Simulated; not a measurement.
# SC, revPBE0: a self-consistent calculation at fixed positions

Program: an electronic-structure code (development build), plane waves with its own PAW datasets. The system is an isolated atom, molecule or cluster in a periodic box.

## Input

Lengths are in Å, energies in eV and positions fractional. Keys for the starting density, mixing and convergence are left out.

```yaml
crystal:
  lattice:
    - [11.814215, 0.0, 0.0]
    - [0.0, 10.669322, 0.0]
    - [0.0, 0.0, 9.821103]
  atoms:
    - { symbol: S, position: [0.423700197, 0.527775999, 0.502321501], spin: 1.0 }
    - { symbol: C, position: [0.576299803, 0.472224001, 0.497678499], spin: 1.0 }
kpoints:
  mp_grid: { grid: [1, 1, 1], shift: [0, 0, 0] }
magnetization:
  spin_polarized: true
scf:
  occupations: { method: fermi_dirac }
hamiltonian:
  pseudopotentials: { kind: paw }
  xc: revpbe0
basis:
  ecutwfc: 420
```

## Result

- Free energy: -1151.2909 eV per cell, -575.6455 eV per atom (its zero depends on the PAW datasets)
- Valence electrons: 10
- k-points at the start of the run: 1
- Spin: collinear, with every site's spin moment under 0.01 μB

Electrons near each atom are the smooth valence density's integral over a sphere (radii in Å: S 1.32, C 1.06). The spheres may overlap, only waves up to 11 Å⁻¹ are summed, and the values aren't ionic charges.

| Atom | Electrons |
|---|---|
| S 1 | 5.10 |
| C 2 | 3.06 |

Long-wave Fourier components of the smooth valence density, as its integral over the cell times exp(-iG·r), in electrons:

| h k l | d, Å | Re | Im |
|---|---|---|---|
| 1 0 0 | 11.814 | -8.43 | -0.82 |
| 0 1 0 | 10.669 | -9.23 | 0.29 |
| 0 0 1 | 9.821 | -9.26 | 0.02 |
| 1 1 0 | 7.918 | 8.49 | 0.47 |
| 1 -1 0 | 7.918 | 7.08 | 0.99 |
| 1 0 1 | 7.552 | 7.86 | 0.69 |
| 1 0 -1 | 7.552 | 7.75 | 0.73 |
| 0 1 1 | 7.226 | 8.53 | -0.28 |
| 0 1 -1 | 7.226 | 8.58 | -0.23 |
| 1 1 1 | 6.164 | -7.91 | -0.38 |
| 1 1 -1 | 6.164 | -7.83 | -0.42 |
| 1 -1 1 | 6.164 | -6.64 | -0.84 |
| 1 -1 -1 | 6.164 | -6.49 | -0.87 |
| 2 0 0 | 5.907 | 4.71 | 1.19 |

This state isn't known to be the ground state.
